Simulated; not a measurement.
# Cu3Pr4, PBE: a self-consistent calculation at fixed positions

Program: an electronic-structure code (development build), plane waves with its own PAW datasets. The system is an isolated atom, molecule or cluster in a periodic box.

## Input

Lengths are in Å, energies in eV and positions fractional. Keys for the starting density, mixing and convergence are left out.

```yaml
crystal:
  lattice:
    - [17.518615, 0.0, 0.0]
    - [0.0, 17.518615, 0.0]
    - [0.0, 0.0, 17.518615]
  atoms:
    - { symbol: Cu, position: [0.5, 0.5, 0.5] }
    - { symbol: Pr, position: [0.406064181, 0.593935819, 0.593935819] }
    - { symbol: Pr, position: [0.593935819, 0.593935819, 0.406064181] }
    - { symbol: Pr, position: [0.406064181, 0.406064181, 0.406064181] }
    - { symbol: Cu, position: [0.5, 0.5, 0.312128363] }
    - { symbol: Cu, position: [0.312128363, 0.5, 0.5] }
    - { symbol: Pr, position: [0.593935819, 0.406064181, 0.593935819] }
kpoints:
  mp_grid: { grid: [1, 1, 1], shift: [0.0, 0.0, 0.0] }
magnetization:
  spin_polarized: false
scf:
  occupations: { method: fermi_dirac }
  lower_state_search: "off"
hamiltonian:
  pseudopotentials: { kind: paw }
  xc: pbe
basis:
  ecutwfc: 420
```

## Result

- Free energy: -47598.2525 eV per cell, -6799.7504 eV per atom (its zero depends on the PAW datasets)
- Energy extrapolated to zero smearing: -47596.8173 eV per cell
- Valence electrons: 109
- k-points at the start of the run: 1
- Spin: not polarised

Electrons near each atom are the smooth valence density's integral over a sphere (radii in Å: Cu 1.40, Pr 1.40). The spheres may overlap, only waves up to 11 Å⁻¹ are summed, and the values aren't ionic charges.

| Atom | Electrons |
|---|---|
| Cu 1 | 18.45 |
| Pr 2 | 10.39 |
| Pr 3 | 10.39 |
| Pr 4 | 10.41 |
| Cu 5 | 18.22 |
| Cu 6 | 18.22 |
| Pr 7 | 10.36 |

Long-wave Fourier components of the smooth valence density, as its integral over the cell times exp(-iG·r), in electrons:

| h k l | d, Å | Re | Im |
|---|---|---|---|
| 0 0 1 | 17.519 | -86.7 | -17.5 |
| 0 1 0 | 17.519 | -98.5 | 0.00 |
| 1 0 0 | 17.519 | -86.7 | -17.5 |
| 0 1 1 | 12.387 | 78.3 | 17.4 |
| 0 1 -1 | 12.387 | 78.2 | -17.4 |
| 1 0 1 | 12.387 | 66.6 | 34.7 |
| 1 0 -1 | 12.387 | 66.6 | 0.00 |
| 1 1 0 | 12.387 | 78.3 | 17.4 |
| 1 -1 0 | 12.387 | 78.2 | 17.4 |
| 1 1 1 | 10.114 | -59.9 | -26.6 |
| 1 1 -1 | 10.114 | -59.9 | -7.84 |
| 1 -1 1 | 10.114 | -59.8 | -42.3 |
| 1 -1 -1 | 10.114 | -59.9 | 7.84 |
| 0 0 2 | 8.759 | 41.5 | 12.8 |

This state isn't known to be the ground state.
